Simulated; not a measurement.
# Se2CeRb, r2SCAN0: a self-consistent calculation at fixed positions

Program: an electronic-structure code (development build), plane waves with its own PAW datasets. The cell is a known structure type with other elements put in, at an estimated volume. It was generated, and needn't be a real material.

## Input

Lengths are in Å, energies in eV and positions fractional. Keys for the starting density, mixing and convergence are left out.

```yaml
crystal:
  lattice:
    - [2.109777, 3.654234, 0.0]
    - [-2.109777, 3.654234, 0.0]
    - [0.0, -2.436156, 7.876729]
  atoms:
    - { symbol: Se, position: [0.23272, 0.23272, 0.69816] }
    - { symbol: Se, position: [0.76728, 0.76728, 0.30184] }
    - { symbol: Ce, position: [0.5, 0.5, 0.5], spin: 1.0 }
    - { symbol: Rb, position: [0.0, 0.0, 0.0] }
kpoints:
  mp_grid: { grid: [3, 3, 1], shift: [0, 0, 0] }
magnetization:
  spin_polarized: true
scf:
  occupations: { method: gaussian, width: 0.1506 }
hamiltonian:
  pseudopotentials: { kind: paw }
  xc: r2scan0
basis:
  ecutwfc: 500
```

## Result

The hybrid ran on the mesh above. Its free energy and density were then corrected to a 5×5×3 mesh, by adding the change that an r2SCAN run showed between the two meshes.

- Free energy: -20829.8524 eV per cell, -5207.4631 eV per atom (its zero depends on the PAW datasets)
- Valence electrons: 53
- k-points at the start of the run: 4
- Spin: collinear
- Total spin moment of the cell: about 1.0 μB

Electrons near each atom are the smooth valence density's integral over a sphere (radii in Å: Se 1.40, Ce 1.40, Rb 1.40). The spheres may overlap, only waves up to 11 Å⁻¹ are summed, and the values aren't ionic charges. The spin moments are the program's own, from other spheres that don't overlap.

| Atom | Electrons | Spin moment, μB |
|---|---|---|
| Se 1 | 15.23 | -0.01 |
| Se 2 | 15.23 | -0.01 |
| Ce 3 | 9.27 | 0.99 |
| Rb 4 | 7.44 | 0.00 |

Long-wave Fourier components of the smooth valence density, as its integral over the cell times exp(-iG·r), in electrons:

| h k l | d, Å | Re | Im |
|---|---|---|---|
| 0 0 1 | 7.877 | -12.1 | 0.00 |
| 0 0 2 | 3.938 | -8.29 | 0.00 |
| 0 1 0 | 3.611 | 1.89 | 0.00 |
| 1 0 0 | 3.611 | 1.89 | 0.00 |
| 1 1 -1 | 3.611 | 1.89 | 0.00 |
| 0 1 -1 | 3.491 | -12.8 | 0.00 |
| 1 0 -1 | 3.491 | -12.8 | 0.00 |
| 1 1 0 | 3.491 | -12.8 | 0.00 |
| 0 1 1 | 3.108 | 29.6 | 0.00 |
| 1 0 1 | 3.108 | 29.6 | 0.00 |
| 1 1 -2 | 3.108 | 29.6 | 0.00 |
| 0 1 -2 | 2.891 | 10.7 | 0.00 |
| 1 0 -2 | 2.891 | 10.7 | 0.00 |
| 1 1 1 | 2.891 | 10.7 | 0.00 |

This state isn't known to be the ground state. A hybrid can settle in a wrong state on a partly filled d or f shell, so these values are doubtful.
